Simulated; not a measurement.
# Nb8O23K8, r2SCAN: a self-consistent calculation at fixed positions

Program: an electronic-structure code (development build), plane waves with its own PAW datasets. The cell is a crystal's, with a point defect. It was generated, and needn't be a real material.

## Input

Lengths are in Å, energies in eV and positions fractional. Keys for the starting density, mixing and convergence are left out.

```yaml
crystal:
  lattice:
    - [8.08561479, 0.0, 0.0]
    - [0.0, 8.08561479, 0.0]
    - [0.0, 0.0, 8.08561479]
  atoms:
    - { symbol: Nb, position: [0.0, 0.0, 0.0] }
    - { symbol: Nb, position: [0.0, 0.0, 0.5] }
    - { symbol: Nb, position: [0.0, 0.5, 0.0] }
    - { symbol: Nb, position: [0.0, 0.5, 0.5] }
    - { symbol: Nb, position: [0.5, 0.0, 0.0] }
    - { symbol: Nb, position: [0.5, 0.0, 0.5] }
    - { symbol: Nb, position: [0.5, 0.5, 0.0], spin: 1.0 }
    - { symbol: Nb, position: [0.5, 0.5, 0.5], spin: 1.0 }
    - { symbol: O, position: [0.25, 0.0, 0.0] }
    - { symbol: O, position: [0.25, 0.0, 0.5] }
    - { symbol: O, position: [0.25, 0.5, 0.0] }
    - { symbol: O, position: [0.25, 0.5, 0.5] }
    - { symbol: O, position: [0.75, 0.0, 0.0] }
    - { symbol: O, position: [0.75, 0.0, 0.5] }
    - { symbol: O, position: [0.75, 0.5, 0.0] }
    - { symbol: O, position: [0.75, 0.5, 0.5] }
    - { symbol: O, position: [0.0, 0.25, 0.0] }
    - { symbol: O, position: [0.0, 0.25, 0.5] }
    - { symbol: O, position: [0.0, 0.75, 0.0] }
    - { symbol: O, position: [0.0, 0.75, 0.5] }
    - { symbol: O, position: [0.5, 0.25, 0.0] }
    - { symbol: O, position: [0.5, 0.25, 0.5] }
    - { symbol: O, position: [0.5, 0.75, 0.0] }
    - { symbol: O, position: [0.5, 0.75, 0.5] }
    - { symbol: O, position: [0.0, 0.0, 0.25] }
    - { symbol: O, position: [0.0, 0.0, 0.75] }
    - { symbol: O, position: [0.0, 0.5, 0.25] }
    - { symbol: O, position: [0.0, 0.5, 0.75] }
    - { symbol: O, position: [0.5, 0.0, 0.25] }
    - { symbol: O, position: [0.5, 0.0, 0.75] }
    - { symbol: O, position: [0.5, 0.5, 0.25] }
    - { symbol: K, position: [0.25, 0.25, 0.25] }
    - { symbol: K, position: [0.25, 0.25, 0.75] }
    - { symbol: K, position: [0.25, 0.75, 0.25] }
    - { symbol: K, position: [0.25, 0.75, 0.75] }
    - { symbol: K, position: [0.75, 0.25, 0.25] }
    - { symbol: K, position: [0.75, 0.25, 0.75] }
    - { symbol: K, position: [0.75, 0.75, 0.25] }
    - { symbol: K, position: [0.75, 0.75, 0.75] }
kpoints:
  mp_grid: { grid: [3, 3, 3], shift: [0.5, 0.5, 0.5] }
magnetization:
  spin_polarized: true
scf:
  occupations: { method: fermi_dirac }
hamiltonian:
  pseudopotentials: { kind: paw }
  xc: r2scan
basis:
  ecutwfc: 500
```

## Result

- Free energy: -61970.7721 eV per cell, -1588.9942 eV per atom (its zero depends on the PAW datasets)
- Energy extrapolated to zero smearing: -61970.6730 eV per cell
- Valence electrons: 314
- k-points at the start of the run: 6
- Spin: collinear

Electrons near each atom are the smooth valence density's integral over a sphere (radii in Å: Nb 1.40, O 0.95, K 1.40). The spheres may overlap, only waves up to 11 Å⁻¹ are summed, and the values aren't ionic charges. The spin moments are the program's own, from other spheres that don't overlap.

| Atom | Electrons | Spin moment, μB |
|---|---|---|
| Nb 1 | 11.69 | 0.01 |
| Nb 2 | 11.69 | 0.01 |
| Nb 3 | 11.71 | 0.04 |
| Nb 4 | 11.71 | 0.04 |
| Nb 5 | 11.71 | 0.04 |
| Nb 6 | 11.71 | 0.04 |
| Nb 7 | 11.56 | 0.19 |
| Nb 8 | 11.56 | 0.19 |
| O 9 | 5.76 | 0.00 |
| O 10 | 5.76 | 0.00 |
| O 11 | 5.75 | -0.01 |
| O 12 | 5.75 | -0.01 |
| O 13 | 5.76 | 0.00 |
| O 14 | 5.76 | 0.00 |
| O 15 | 5.75 | -0.01 |
| O 16 | 5.75 | -0.01 |
| O 17 | 5.76 | 0.00 |
| O 18 | 5.76 | 0.00 |
| O 19 | 5.76 | 0.00 |
| O 20 | 5.76 | 0.00 |
| O 21 | 5.75 | -0.01 |
| O 22 | 5.75 | -0.01 |
| O 23 | 5.75 | -0.01 |
| O 24 | 5.75 | -0.01 |
| O 25 | 5.76 | 0.00 |
| O 26 | 5.76 | 0.00 |
| O 27 | 5.75 | -0.01 |
| O 28 | 5.76 | 0.00 |
| O 29 | 5.75 | -0.01 |
| O 30 | 5.76 | 0.00 |
| O 31 | 5.72 | 0.03 |
| K 32 | 7.91 | 0.00 |
| K 33 | 7.91 | 0.01 |
| K 34 | 7.91 | 0.00 |
| K 35 | 7.91 | 0.01 |
| K 36 | 7.91 | 0.00 |
| K 37 | 7.91 | 0.01 |
| K 38 | 7.91 | 0.00 |
| K 39 | 7.91 | 0.01 |

Long-wave Fourier components of the smooth valence density, as its integral over the cell times exp(-iG·r), in electrons:

| h k l | d, Å | Re | Im |
|---|---|---|---|
| 0 0 1 | 8.086 | 0.00 | -5.88 |
| 0 1 0 | 8.086 | 5.89 | 0.00 |
| 1 0 0 | 8.086 | 5.89 | 0.00 |
| 0 1 1 | 5.717 | 0.00 | 5.67 |
| 0 1 -1 | 5.717 | 0.00 | -5.67 |
| 1 0 1 | 5.717 | 0.00 | 5.67 |
| 1 0 -1 | 5.717 | 0.00 | -5.67 |
| 1 1 0 | 5.717 | -5.66 | 0.00 |
| 1 -1 0 | 5.717 | -5.66 | 0.00 |
| 1 1 1 | 4.668 | 0.00 | -5.46 |
| 1 1 -1 | 4.668 | 0.00 | 5.46 |
| 1 -1 1 | 4.668 | 0.00 | -5.46 |
| 1 -1 -1 | 4.668 | 0.00 | 5.46 |
| 0 0 2 | 4.043 | 64.4 | 0.00 |

This state isn't known to be the ground state.
